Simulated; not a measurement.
# Lu2Mn2Cd2F2, PBE: a self-consistent calculation at fixed positions

Program: an electronic-structure code (development build), plane waves with its own PAW datasets. The cell is a known structure type with other elements put in, at an estimated volume. It was generated, and needn't be a real material.

## Input

Lengths are in Å, energies in eV and positions fractional. Keys for the starting density, mixing and convergence are left out.

```yaml
crystal:
  lattice:
    - [4.10719, 0.0, 0.0]
    - [0.0, 4.10719, 0.0]
    - [0.0, 0.0, 9.340084]
  atoms:
    - { symbol: Lu, position: [0.25, 0.25, 0.33343] }
    - { symbol: Lu, position: [0.75, 0.75, 0.66657] }
    - { symbol: Mn, position: [0.25, 0.75, 0.0] }
    - { symbol: Mn, position: [0.75, 0.25, 0.0] }
    - { symbol: Cd, position: [0.75, 0.75, 0.1444] }
    - { symbol: Cd, position: [0.25, 0.25, 0.8556] }
    - { symbol: F, position: [0.25, 0.75, 0.5] }
    - { symbol: F, position: [0.75, 0.25, 0.5] }
kpoints:
  mp_grid: { grid: [5, 5, 2], shift: [0.0, 0.0, 0.5] }
magnetization:
  spin_polarized: false
scf:
  occupations: { method: fermi_dirac }
  lower_state_search: "off"
hamiltonian:
  pseudopotentials: { kind: paw }
  xc: pbe
basis:
  ecutwfc: 420
```

## Result

- Free energy: -55387.1231 eV per cell, -6923.3904 eV per atom (its zero depends on the PAW datasets)
- Energy extrapolated to zero smearing: -55386.9353 eV per cell
- Valence electrons: 134
- k-points at the start of the run: 6
- Spin: not polarised

Electrons near each atom are the smooth valence density's integral over a sphere (radii in Å: Lu 1.40, Mn 1.40, Cd 1.40, F 0.96). The spheres may overlap, only waves up to 11 Å⁻¹ are summed, and the values aren't ionic charges.

| Atom | Electrons |
|---|---|
| Lu 1 | 22.55 |
| Lu 2 | 22.55 |
| Mn 3 | 14.56 |
| Mn 4 | 14.56 |
| Cd 5 | 19.16 |
| Cd 6 | 19.16 |
| F 7 | 6.67 |
| F 8 | 6.67 |

Long-wave Fourier components of the smooth valence density, as its integral over the cell times exp(-iG·r), in electrons:

| h k l | d, Å | Re | Im |
|---|---|---|---|
| 0 0 1 | 9.340 | 15.0 | 0.00 |
| 0 0 2 | 4.670 | 9.08 | 0.00 |
| 0 1 1 | 3.760 | -8.94 | 0.00 |
| 0 1 -1 | 3.760 | 8.94 | 0.00 |
| 1 0 1 | 3.760 | -8.94 | 0.00 |
| 1 0 -1 | 3.760 | 8.94 | 0.00 |
| 0 0 3 | 3.113 | 19.8 | 0.00 |
| 0 1 2 | 3.084 | 56.6 | 0.00 |
| 0 1 -2 | 3.084 | -56.6 | 0.00 |
| 1 0 2 | 3.084 | 56.6 | 0.00 |
| 1 0 -2 | 3.084 | -56.6 | 0.00 |
| 1 1 0 | 2.904 | -28.7 | 0.00 |
| 1 -1 0 | 2.904 | 28.7 | 0.00 |
| 1 1 1 | 2.773 | 9.95 | 0.00 |

This state isn't known to be the ground state.
